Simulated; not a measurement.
# La2GeMgGa6, PBEsol: a self-consistent calculation at fixed positions

Program: an electronic-structure code (development build), plane waves with its own PAW datasets. The cell is a known structure type with other elements put in, at an estimated volume. It was generated, and needn't be a real material.

## Input

Lengths are in Å, energies in eV and positions fractional. Keys for the starting density, mixing and convergence are left out.

```yaml
crystal:
  lattice:
    - [3.103596, 1.79186, 5.003104]
    - [-3.103596, 1.79186, 5.003104]
    - [0.0, -3.583721, 5.003104]
  atoms:
    - { symbol: La, position: [0.752, 0.752, 0.752] }
    - { symbol: Ge, position: [0.503, 0.503, 0.503] }
    - { symbol: Mg, position: [0.0, 0.0, 0.0] }
    - { symbol: Ga, position: [0.69, 0.255, 0.789] }
    - { symbol: Ga, position: [0.789, 0.69, 0.255] }
    - { symbol: Ga, position: [0.255, 0.789, 0.69] }
    - { symbol: Ga, position: [0.208, 0.324, 0.735] }
    - { symbol: Ga, position: [0.735, 0.208, 0.324] }
    - { symbol: Ga, position: [0.324, 0.735, 0.208] }
    - { symbol: La, position: [0.248, 0.248, 0.248] }
kpoints:
  mp_grid: { grid: [4, 4, 4], shift: [0.0, 0.0, 0.0] }
magnetization:
  spin_polarized: false
scf:
  occupations: { method: fermi_dirac }
  lower_state_search: "off"
hamiltonian:
  pseudopotentials: { kind: paw }
  xc: pbesol
basis:
  ecutwfc: 420
```

## Result

- Free energy: -40940.3667 eV per cell, -4094.0367 eV per atom (its zero depends on the PAW datasets)
- Energy extrapolated to zero smearing: -40940.3091 eV per cell
- Valence electrons: 124
- k-points at the start of the run: 14
- Spin: not polarised

Electrons near each atom are the smooth valence density's integral over a sphere (radii in Å: La 1.40, Ge 1.40, Mg 1.40, Ga 1.40). The spheres may overlap, only waves up to 11 Å⁻¹ are summed, and the values aren't ionic charges.

| Atom | Electrons |
|---|---|
| La 1 | 8.55 |
| Ge 2 | 14.83 |
| Mg 3 | 9.79 |
| Ga 4 | 12.60 |
| Ga 5 | 12.60 |
| Ga 6 | 12.60 |
| Ga 7 | 12.55 |
| Ga 8 | 12.55 |
| Ga 9 | 12.55 |
| La 10 | 8.51 |

Long-wave Fourier components of the smooth valence density, as its integral over the cell times exp(-iG·r), in electrons:

| h k l | d, Å | Re | Im |
|---|---|---|---|
| 0 1 0 | 5.061 | -8.09 | 0.65 |
| 0 0 1 | 5.061 | -8.09 | 0.65 |
| 1 0 0 | 5.061 | -8.09 | 0.65 |
| 1 1 1 | 5.003 | -10.9 | 0.70 |
| 1 1 0 | 4.370 | 25.9 | 0.88 |
| 0 1 1 | 4.370 | 25.9 | 0.88 |
| 1 0 1 | 4.370 | 25.9 | 0.88 |
| 0 1 -1 | 3.104 | 5.45 | 1.61 |
| 1 0 -1 | 3.104 | 5.45 | -1.61 |
| 1 -1 0 | 3.104 | 5.45 | 1.61 |
| 1 2 1 | 3.077 | 9.56 | 0.42 |
| 1 1 2 | 3.077 | 9.56 | 0.42 |
| 2 1 1 | 3.077 | 9.56 | 0.42 |
| 1 1 -1 | 2.646 | -0.08 | -1.26 |

This state isn't known to be the ground state.
